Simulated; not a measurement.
# Mn2As2ZnAu, r2SCANh: a self-consistent calculation at fixed positions

Program: an electronic-structure code (development build), plane waves with its own PAW datasets. The cell is a crystal's, with a point defect. It was generated, and needn't be a real material.

## Input

Lengths are in Å, energies in eV and positions fractional. Keys for the starting density, mixing and convergence are left out.

```yaml
crystal:
  lattice:
    - [4.341303, -0.01103, -0.071134]
    - [-2.180203, 3.874619, 0.071413]
    - [-0.114051, 0.066363, 7.001037]
  atoms:
    - { symbol: Mn, position: [0.343343, 0.655473, 0.370551], spin: 4.5 }
    - { symbol: Mn, position: [0.672407, 0.332354, 0.628704], spin: -4.5 }
    - { symbol: As, position: [0.340836, 0.670074, 0.771074], spin: 0.0 }
    - { symbol: As, position: [0.681712, 0.347266, 0.232616], spin: 0.0 }
    - { symbol: Zn, position: [0.016718, 0.008986, 0.00203], spin: 0.0 }
    - { symbol: Au, position: [0.057406, 0.937052, 0.589018], spin: 0.0 }
kpoints:
  mp_grid: { grid: [5, 5, 3], shift: [0, 0, 0] }
magnetization:
  spin_polarized: true
scf:
  occupations: { method: fermi_dirac, width: 0.0481 }
hamiltonian:
  pseudopotentials: { kind: paw }
  xc: r2scanh
basis:
  ecutwfc: 500
```

## Result

- Free energy: -34021.9738 eV per cell, -5670.3290 eV per atom (its zero depends on the PAW datasets)
- Energy extrapolated to zero smearing: -34021.9704 eV per cell
- Valence electrons: 91
- k-points at the start of the run: 38
- Spin: collinear
- Total spin moment of the cell: about 0.1 μB

Electrons near each atom are the smooth valence density's integral over a sphere (radii in Å: Mn 1.40, As 1.40, Zn 1.40, Au 1.40). The spheres may overlap, only waves up to 11 Å⁻¹ are summed, and the values aren't ionic charges. The spin moments are the program's own, from other spheres that don't overlap.

| Atom | Electrons | Spin moment, μB |
|---|---|---|
| Mn 1 | 13.94 | 4.32 |
| Mn 2 | 14.39 | -4.01 |
| As 3 | 14.18 | 0.01 |
| As 4 | 14.02 | -0.02 |
| Zn 5 | 10.83 | 0.00 |
| Au 6 | 18.20 | -0.07 |

Long-wave Fourier components of the smooth valence density, as its integral over the cell times exp(-iG·r), in electrons:

| h k l | d, Å | Re | Im |
|---|---|---|---|
| 0 0 1 | 6.997 | -19.2 | 8.86 |
| 0 1 0 | 3.869 | -2.23 | 5.02 |
| 1 -1 0 | 3.792 | -2.49 | -8.95 |
| 1 0 0 | 3.777 | -0.56 | -4.46 |
| 0 0 2 | 3.499 | -7.65 | -11.6 |
| 0 1 1 | 3.413 | -1.95 | 3.70 |
| 1 -1 -1 | 3.388 | 6.58 | 2.84 |
| 0 1 -1 | 3.359 | 12.8 | -11.8 |
| 1 0 -1 | 3.351 | -2.39 | -3.27 |
| 1 0 1 | 3.298 | 12.6 | 7.85 |
| 1 -1 1 | 3.283 | 6.65 | 10.5 |
| 1 -1 -2 | 2.621 | 47.0 | 1.92 |
| 0 1 2 | 2.619 | 5.51 | -8.45 |
| 1 0 -2 | 2.592 | 4.01 | 6.91 |

This state isn't known to be the ground state.
